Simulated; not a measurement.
# Cr4O6, a composed functional +U: a self-consistent calculation at fixed positions

Program: an electronic-structure code (development build), plane waves with its own PAW datasets. The cell is strained, with displaced atoms. It was generated, and needn't be a real material.

## Input

Lengths are in Å, energies in eV and positions fractional. Keys for the starting density, mixing and convergence are left out.

```yaml
crystal:
  lattice:
    - [5.5012769, -0.01394828, -0.04692957]
    - [3.143973, 4.20613699, 0.04830877]
    - [3.1154363, 1.5981262, 4.15096215]
  atoms:
    - { symbol: Cr, position: [0.09963802, 0.10181362, 0.09520243], spin: 3.0 }
    - { symbol: Cr, position: [0.40270432, 0.39565756, 0.39899021], spin: -3.0 }
    - { symbol: Cr, position: [0.91938284, 0.89029201, 0.90019889], spin: -3.0 }
    - { symbol: Cr, position: [0.58143686, 0.60557804, 0.59871732], spin: 3.0 }
    - { symbol: O, position: [0.71434312, 0.80677774, 0.22230231] }
    - { symbol: O, position: [0.24787645, 0.68163604, 0.80886287] }
    - { symbol: O, position: [0.79973571, 0.22659019, 0.71037883] }
    - { symbol: O, position: [0.29709987, 0.21448898, 0.74866194] }
    - { symbol: O, position: [0.74791795, 0.2985855, 0.20312905] }
    - { symbol: O, position: [0.18547775, 0.75309519, 0.29424181] }
kpoints:
  mp_grid: { grid: [4, 5, 4], shift: [0.5, 0.0, 0.0] }
magnetization:
  spin_polarized: true
scf:
  occupations: { method: fermi_dirac, width: 0.0361 }
hamiltonian:
  pseudopotentials: { kind: paw }
  xc:
    exchange: { pbe: { weight: 1.0, kappa: 1.219, mu: 0.1288 } }
    correlation: pbesol
  hubbard:
    projectors: all-electron-ortho-atomic
    sites: [{ species: Cr, l: d, u: 6.41, j: 0.42 }]
basis:
  ecutwfc: 420
```

## Result

- Free energy: -16727.3954 eV per cell, -1672.7395 eV per atom (its zero depends on the PAW datasets)
- Energy extrapolated to zero smearing: -16727.3953 eV per cell
- Valence electrons: 92
- k-points at the start of the run: 40
- Spin: collinear
- Total spin moment of the cell: about 0.0 μB

Electrons near each atom are the smooth valence density's integral over a sphere (radii in Å: Cr 1.40, O 0.95). The spheres may overlap, only waves up to 11 Å⁻¹ are summed, and the values aren't ionic charges. The spin moments are the program's own, from other spheres that don't overlap.

| Atom | Electrons | Spin moment, μB |
|---|---|---|
| Cr 1 | 18.98 | 1.27 |
| Cr 2 | 18.82 | -1.35 |
| Cr 3 | 20.21 | -1.15 |
| Cr 4 | 17.87 | 1.35 |
| O 5 | 6.52 | 0.00 |
| O 6 | 6.79 | 0.00 |
| O 7 | 6.76 | 0.00 |
| O 8 | 6.54 | 0.00 |
| O 9 | 6.51 | 0.00 |
| O 10 | 6.78 | 0.00 |

Long-wave Fourier components of the smooth valence density, as its integral over the cell times exp(-iG·r), in electrons:

| h k l | d, Å | Re | Im |
|---|---|---|---|
| 1 1 1 | 4.579 | -0.74 | 0.46 |
| 1 0 0 | 4.163 | 0.94 | -1.73 |
| 0 0 1 | 4.148 | 1.76 | 0.11 |
| 0 1 0 | 3.906 | 0.05 | 0.10 |
| 1 1 0 | 3.663 | 23.1 | 2.89 |
| 1 0 1 | 3.599 | 24.6 | 0.10 |
| 0 1 1 | 3.596 | 21.0 | 0.74 |
| 2 1 1 | 2.737 | -33.5 | -0.60 |
| 1 1 2 | 2.701 | -35.0 | -0.70 |
| 1 2 1 | 2.589 | -34.5 | 0.43 |
| 1 0 -1 | 2.545 | 24.6 | 0.47 |
| 0 1 -1 | 2.425 | 23.7 | 1.11 |
| 1 -1 0 | 2.412 | 24.5 | 0.17 |
| 2 1 2 | 2.329 | -1.51 | 2.50 |

This state isn't known to be the ground state.
